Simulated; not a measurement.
# Si2Th2O8, r2SCAN: a self-consistent calculation at fixed positions

Program: an electronic-structure code (development build), plane waves with its own PAW datasets. The cell is a known structure type with other elements put in, at an estimated volume. It was generated, and needn't be a real material.

## Input

Lengths are in Å, energies in eV and positions fractional. Keys for the starting density, mixing and convergence are left out.

```yaml
crystal:
  lattice:
    - [-3.585047, 3.585047, 3.24241]
    - [3.585047, -3.585047, 3.24241]
    - [3.585047, 3.585047, -3.24241]
  atoms:
    - { symbol: Si, position: [0.5, 0.5, 0.0] }
    - { symbol: Si, position: [0.25, 0.75, 0.5] }
    - { symbol: Th, position: [0.0, 0.0, 0.0] }
    - { symbol: Th, position: [0.75, 0.25, 0.5] }
    - { symbol: O, position: [0.5017, 0.3214, 0.1803] }
    - { symbol: O, position: [0.0714, 0.3911, 0.3197] }
    - { symbol: O, position: [0.1411, 0.3214, 0.8197] }
    - { symbol: O, position: [0.0714, 0.7517, 0.6803] }
    - { symbol: O, position: [0.2483, 0.9286, 0.3197] }
    - { symbol: O, position: [0.6786, 0.4983, 0.8197] }
    - { symbol: O, position: [0.6089, 0.9286, 0.6803] }
    - { symbol: O, position: [0.6786, 0.8589, 0.1803] }
kpoints:
  mp_grid: { grid: [4, 4, 4], shift: [0.0, 0.0, 0.0] }
magnetization:
  spin_polarized: false
scf:
  occupations: { method: methfessel_paxton, width: 0.1146 }
  lower_state_search: "off"
hamiltonian:
  pseudopotentials: { kind: paw }
  xc: r2scan
basis:
  ecutwfc: 500
```

## Result

- Free energy: -32337.3238 eV per cell, -2694.7770 eV per atom (its zero depends on the PAW datasets)
- Energy extrapolated to zero smearing: -32337.3238 eV per cell
- Valence electrons: 80
- k-points at the start of the run: 13
- Spin: not polarised

Electrons near each atom are the smooth valence density's integral over a sphere (radii in Å: Si 1.40, Th 1.40, O 0.95). The spheres may overlap, only waves up to 11 Å⁻¹ are summed, and the values aren't ionic charges.

| Atom | Electrons |
|---|---|
| Si 1 | 5.55 |
| Si 2 | 5.55 |
| Th 3 | 8.56 |
| Th 4 | 8.56 |
| O 5 | 5.82 |
| O 6 | 5.82 |
| O 7 | 5.82 |
| O 8 | 5.82 |
| O 9 | 5.82 |
| O 10 | 5.82 |
| O 11 | 5.82 |
| O 12 | 5.82 |

Long-wave Fourier components of the smooth valence density, as its integral over the cell times exp(-iG·r), in electrons:

| h k l | d, Å | Re | Im |
|---|---|---|---|
| 0 1 0 | 4.809 | 4.06 | -4.06 |
| 0 1 -1 | 4.809 | 4.06 | 4.06 |
| 1 0 0 | 4.809 | 4.06 | 4.06 |
| 1 0 -1 | 4.809 | 4.06 | -4.06 |
| 1 -1 -1 | 3.585 | 20.2 | 0.00 |
| 1 -1 1 | 3.585 | 20.2 | 0.00 |
| 0 1 1 | 2.874 | -4.84 | -4.84 |
| 0 1 -2 | 2.874 | -4.84 | 4.84 |
| 1 0 1 | 2.874 | -4.84 | 4.84 |
| 1 0 -2 | 2.874 | -4.84 | -4.84 |
| 1 -2 0 | 2.874 | -4.84 | 4.84 |
| 1 -2 1 | 2.874 | -4.84 | -4.84 |
| 2 -1 0 | 2.874 | -4.84 | 4.84 |
| 2 -1 -1 | 2.874 | -4.84 | -4.84 |

This state isn't known to be the ground state.
